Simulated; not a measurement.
# Mn3ReSe, PBEsol with spin-orbit coupling: a self-consistent calculation at fixed positions

Program: an electronic-structure code (development build), plane waves with its own PAW datasets. The cell is a known structure type with other elements put in, at an estimated volume. It was generated, and needn't be a real material.

## Input

Lengths are in Å, energies in eV and positions fractional. Keys for the starting density, mixing and convergence are left out.

```yaml
crystal:
  lattice:
    - [4.312412, 0.0, 0.0]
    - [0.0, 4.312412, 0.0]
    - [0.0, 0.0, 4.312412]
  atoms:
    - { symbol: Mn, position: [0.0, 0.5, 0.5] }
    - { symbol: Mn, position: [0.5, 0.0, 0.5] }
    - { symbol: Mn, position: [0.5, 0.5, 0.0] }
    - { symbol: Re, position: [0.0, 0.0, 0.0] }
    - { symbol: Se, position: [0.5, 0.5, 0.5] }
kpoints:
  mp_grid: { grid: [4, 4, 4], shift: [0.0, 0.0, 0.0] }
magnetization:
  noncollinear: true
  spin_orbit: true
scf:
  occupations: { method: gaussian, width: 0.249 }
hamiltonian:
  pseudopotentials: { kind: paw_fr }
  xc: pbesol
basis:
  ecutwfc: 420
```

## Result

- Free energy: -27787.5944 eV per cell, -5557.5189 eV per atom (its zero depends on the PAW datasets)
- Energy extrapolated to zero smearing: -27787.4308 eV per cell
- Valence electrons: 76
- k-points at the start of the run: 10
- Spin: spinor wavefunctions, with every site's spin moment under 0.01 μB

Electrons near each atom are the smooth valence density's integral over a sphere (radii in Å: Mn 1.40, Re 1.40, Se 1.40). The spheres may overlap, only waves up to 11 Å⁻¹ are summed, and the values aren't ionic charges.

| Atom | Electrons |
|---|---|
| Mn 1 | 14.85 |
| Mn 2 | 14.85 |
| Mn 3 | 14.85 |
| Re 4 | 13.08 |
| Se 5 | 16.45 |

Long-wave Fourier components of the smooth valence density, as its integral over the cell times exp(-iG·r), in electrons:

| h k l | d, Å | Re | Im |
|---|---|---|---|
| 0 0 1 | 4.312 | -14.4 | 0.00 |
| 0 1 0 | 4.312 | -14.4 | 0.00 |
| 1 0 0 | 4.312 | -14.4 | 0.00 |
| 0 1 1 | 3.049 | 8.67 | 0.00 |
| 0 1 -1 | 3.049 | 8.67 | 0.00 |
| 1 0 1 | 3.049 | 8.67 | 0.00 |
| 1 0 -1 | 3.049 | 8.67 | 0.00 |
| 1 1 0 | 3.049 | 8.67 | 0.00 |
| 1 -1 0 | 3.049 | 8.67 | 0.00 |
| 1 1 1 | 2.490 | 24.2 | 0.00 |
| 1 1 -1 | 2.490 | 24.2 | 0.00 |
| 1 -1 1 | 2.490 | 24.2 | 0.00 |
| 1 -1 -1 | 2.490 | 24.2 | 0.00 |
| 0 0 2 | 2.156 | 37.7 | 0.00 |

A later search on this cell and these settings reached a state 239 meV per atom lower, so the state above isn't the ground state.
